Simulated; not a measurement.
# O6Se2Ag6N2, a composed functional: a self-consistent calculation at fixed positions

Program: an electronic-structure code (development build), plane waves with its own PAW datasets. The cell is a slab in vacuum. It was generated, and needn't be a real material.

## Input

Lengths are in Å, energies in eV and positions fractional. Keys for the starting density, mixing and convergence are left out.

```yaml
crystal:
  lattice:
    - [6.19378, 0.0, 0.0]
    - [0.388609, 6.180013, 0.0]
    - [0.0, 0.0, 22.29132333]
  atoms:
    - { symbol: O, position: [0.23521, 0.157773, 0.47722377] }
    - { symbol: O, position: [0.909357, 0.240684, 0.55930054] }
    - { symbol: O, position: [0.192784, 0.890209, 0.57669331] }
    - { symbol: O, position: [0.364806, 0.639863, 0.43072452] }
    - { symbol: O, position: [0.687543, 0.746901, 0.61728807] }
    - { symbol: O, position: [0.718907, 0.352593, 0.41847064] }
    - { symbol: Se, position: [0.030268, 0.034174, 0.52410497] }
    - { symbol: Se, position: [0.506111, 0.513328, 0.38255031] }
    - { symbol: Ag, position: [0.998652, 0.829152, 0.39182345] }
    - { symbol: Ag, position: [0.550693, 0.039852, 0.47715487] }
    - { symbol: Ag, position: [0.87098, 0.559071, 0.51621757] }
    - { symbol: Ag, position: [0.008865, 0.326186, 0.38131429] }
    - { symbol: Ag, position: [0.375568, 0.519288, 0.52822476] }
    - { symbol: Ag, position: [0.530435, 0.090799, 0.61047251] }
    - { symbol: "N", position: [0.895436, 0.876136, 0.48219508] }
    - { symbol: "N", position: [0.407756, 0.432954, 0.61868572] }
kpoints:
  mp_grid: { grid: [3, 3, 1], shift: [0.5, 0.5, 0.0] }
magnetization:
  spin_polarized: false
scf:
  occupations: { method: fermi_dirac, width: 0.0316 }
  lower_state_search: "off"
hamiltonian:
  pseudopotentials: { kind: paw }
  xc: { exchange: { rpw86: 0.78, rpbe: 0.22 }, correlation: pbe }
efield:
  axis: 3
  dipole_correction: true
basis:
  ecutwfc: 420
```

## Result

- Free energy: -60948.5089 eV per cell, -3809.2818 eV per atom (its zero depends on the PAW datasets)
- Energy extrapolated to zero smearing: -60948.4827 eV per cell
- Valence electrons: 192
- k-points at the start of the run: 5
- Spin: not polarised

Electrons near each atom are the smooth valence density's integral over a sphere (radii in Å: O 0.95, Se 1.40, Ag 1.40, N 1.02). The spheres may overlap, only waves up to 11 Å⁻¹ are summed, and the values aren't ionic charges.

| Atom | Electrons |
|---|---|
| O 1 | 5.63 |
| O 2 | 5.76 |
| O 3 | 5.58 |
| O 4 | 5.87 |
| O 5 | 5.24 |
| O 6 | 5.68 |
| Se 7 | 17.37 |
| Se 8 | 16.36 |
| Ag 9 | 17.91 |
| Ag 10 | 18.01 |
| Ag 11 | 17.98 |
| Ag 12 | 18.01 |
| Ag 13 | 17.91 |
| Ag 14 | 17.78 |
| N 15 | 5.17 |
| N 16 | 4.29 |

Long-wave Fourier components of the smooth valence density, as its integral over the cell times exp(-iG·r), in electrons:

| h k l | d, Å | Re | Im |
|---|---|---|---|
| 0 0 1 | 22.291 | -167 | -12.7 |
| 0 0 2 | 11.146 | 103 | 16.7 |
| 0 0 3 | 7.430 | -33.0 | -8.82 |
| 1 0 0 | 6.182 | 0.66 | 4.97 |
| 0 1 0 | 6.180 | -2.34 | -6.93 |
| 1 0 1 | 5.957 | -1.75 | -23.2 |
| 1 0 -1 | 5.957 | -1.25 | 15.6 |
| 0 1 1 | 5.955 | 1.89 | 20.6 |
| 0 1 -1 | 5.955 | -1.37 | -10.2 |
| 0 0 4 | 5.573 | -13.7 | -7.11 |
| 1 0 2 | 5.406 | 2.91 | 27.2 |
| 1 0 -2 | 5.406 | 4.11 | -25.3 |
| 0 1 2 | 5.405 | 1.31 | -22.4 |
| 0 1 -2 | 5.405 | 7.52 | 20.1 |

This state isn't known to be the ground state.
